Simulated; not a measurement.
# Ag2Yb2Se4, r2SCAN: a self-consistent calculation at fixed positions

Program: an electronic-structure code (development build), plane waves with its own PAW datasets. The cell is a known structure type with other elements put in, at an estimated volume. It was generated, and needn't be a real material.

## Input

Lengths are in Å, energies in eV and positions fractional. Keys for the starting density, mixing and convergence are left out.

```yaml
crystal:
  lattice:
    - [0.0, 5.493593, 0.0]
    - [5.493593, 0.0, 0.0]
    - [2.746796, 2.746796, -6.053106]
  atoms:
    - { symbol: Ag, position: [0.02, 0.02, 0.96] }
    - { symbol: Ag, position: [0.77, 0.27, 0.46] }
    - { symbol: Yb, position: [0.52, 0.52, 0.96] }
    - { symbol: Yb, position: [0.27, 0.77, 0.46] }
    - { symbol: Se, position: [0.21, 0.21, 0.58] }
    - { symbol: Se, position: [0.96, 0.46, 0.08] }
    - { symbol: Se, position: [0.75, 0.75, 0.5] }
    - { symbol: Se, position: [0.5, 0.0, 0.0] }
kpoints:
  mp_grid: { grid: [4, 4, 3], shift: [0.0, 0.0, 0.0] }
magnetization:
  spin_polarized: false
scf:
  occupations: { method: fermi_dirac }
  lower_state_search: standard
hamiltonian:
  pseudopotentials: { kind: paw }
  xc: r2scan
basis:
  ecutwfc: 500
```

## Result

- Free energy: -64740.3026 eV per cell, -8092.5378 eV per atom (its zero depends on the PAW datasets)
- Energy extrapolated to zero smearing: -64740.1190 eV per cell
- Valence electrons: 150
- k-points at the start of the run: 17
- Spin: not polarised

Electrons near each atom are the smooth valence density's integral over a sphere (radii in Å: Ag 1.40, Yb 1.40, Se 1.40). The spheres may overlap, only waves up to 11 Å⁻¹ are summed, and the values aren't ionic charges.

| Atom | Electrons |
|---|---|
| Ag 1 | 18.13 |
| Ag 2 | 18.13 |
| Yb 3 | 22.01 |
| Yb 4 | 22.01 |
| Se 5 | 15.29 |
| Se 6 | 15.29 |
| Se 7 | 15.22 |
| Se 8 | 15.22 |

Long-wave Fourier components of the smooth valence density, as its integral over the cell times exp(-iG·r), in electrons:

| h k l | d, Å | Re | Im |
|---|---|---|---|
| 0 1 0 | 5.003 | 0.26 | 1.65 |
| 0 1 1 | 5.003 | 0.26 | -1.65 |
| 1 0 0 | 5.003 | -1.65 | 0.26 |
| 1 0 1 | 5.003 | -1.65 | -0.26 |
| 1 -1 -1 | 3.269 | 15.9 | -26.4 |
| 1 1 2 | 3.269 | 15.9 | 26.4 |
| 1 -1 1 | 3.269 | 15.9 | 26.4 |
| 1 1 0 | 3.269 | 15.9 | -26.4 |
| 0 1 2 | 3.252 | -9.75 | 13.1 |
| 1 0 2 | 3.252 | -13.1 | -9.75 |
| 1 0 -1 | 3.252 | -13.1 | 9.75 |
| 0 1 -1 | 3.252 | -9.75 | -13.1 |
| 0 0 2 | 3.027 | 85.2 | 9.63 |
| 0 2 1 | 2.747 | 95.8 | 0.00 |

This state isn't known to be the ground state.
